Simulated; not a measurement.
# Ba3Cr2O8, a composed functional: a self-consistent calculation at fixed positions

Program: an electronic-structure code (development build), plane waves with its own PAW datasets. The cell is a slab in vacuum. It was generated, and needn't be a real material.

## Input

Lengths are in Å, energies in eV and positions fractional. Keys for the starting density, mixing and convergence are left out.

```yaml
crystal:
  lattice:
    - [9.607954, 0.0, 0.0]
    - [0.122352, -5.77691, 0.0]
    - [0.0, 0.0, 12.905064]
  atoms:
    - { symbol: Ba, position: [0.698092, 0.429961, 0.245267] }
    - { symbol: Ba, position: [0.365686, 0.924978, 0.19642] }
    - { symbol: Ba, position: [0.370284, 0.462817, 0.014867] }
    - { symbol: Cr, position: [0.042096, 0.442329, 0.137958] }
    - { symbol: Cr, position: [0.692862, 0.945542, 0.071878] }
    - { symbol: O, position: [0.585726, 0.174454, 0.089472] }
    - { symbol: O, position: [0.400381, 0.432779, 0.216439] }
    - { symbol: O, position: [0.584374, 0.698364, 0.080388] }
    - { symbol: O, position: [0.146794, 0.199937, 0.131042] }
    - { symbol: O, position: [0.143442, 0.670073, 0.121219] }
    - { symbol: O, position: [0.967514, 0.447382, 0.261509] }
    - { symbol: O, position: [0.903828, 0.43388, 0.058446] }
    - { symbol: O, position: [0.811657, 0.944154, 0.155268] }
kpoints:
  mp_grid: { grid: [2, 3, 1], shift: [0.5, 0.0, 0.0] }
magnetization:
  spin_polarized: false
scf:
  occupations: { method: fermi_dirac, width: 0.0118 }
  lower_state_search: "off"
hamiltonian:
  pseudopotentials: { kind: paw }
  xc: { exchange: { rpbe: 0.61, pbe: 0.39 }, correlation: pbe }
basis:
  ecutwfc: 420
```

## Result

- Free energy: -29180.8881 eV per cell, -2244.6837 eV per atom (its zero depends on the PAW datasets)
- Energy extrapolated to zero smearing: -29180.8881 eV per cell
- Valence electrons: 106
- k-points at the start of the run: 3
- Spin: not polarised

Electrons near each atom are the smooth valence density's integral over a sphere (radii in Å: Ba 1.40, Cr 1.40, O 0.95). The spheres may overlap, only waves up to 11 Å⁻¹ are summed, and the values aren't ionic charges.

| Atom | Electrons |
|---|---|
| Ba 1 | 7.33 |
| Ba 2 | 7.33 |
| Ba 3 | 7.36 |
| Cr 4 | 16.03 |
| Cr 5 | 15.62 |
| O 6 | 5.70 |
| O 7 | 5.48 |
| O 8 | 5.63 |
| O 9 | 5.62 |
| O 10 | 5.67 |
| O 11 | 5.59 |
| O 12 | 5.59 |
| O 13 | 5.73 |

Long-wave Fourier components of the smooth valence density, as its integral over the cell times exp(-iG·r), in electrons:

| h k l | d, Å | Re | Im |
|---|---|---|---|
| 0 0 1 | 12.905 | 62.1 | -68.7 |
| 1 0 0 | 9.606 | -0.95 | 7.62 |
| 1 0 1 | 7.705 | 0.84 | 1.56 |
| 1 0 -1 | 7.705 | -6.42 | 9.14 |
| 0 0 2 | 6.452 | -3.94 | -61.2 |
| 0 1 0 | 5.777 | -17.8 | -6.42 |
| 1 0 2 | 5.356 | -3.04 | 0.99 |
| 1 0 -2 | 5.356 | -9.95 | 10.2 |
| 0 1 1 | 5.273 | -9.99 | 12.1 |
| 0 1 -1 | 5.273 | 1.27 | -13.6 |
| 1 1 0 | 4.998 | -19.3 | 6.35 |
| 1 -1 0 | 4.905 | -12.9 | 19.9 |
| 2 0 0 | 4.803 | 2.97 | -8.53 |
| 1 1 1 | 4.660 | -15.0 | 23.3 |

This state isn't known to be the ground state.
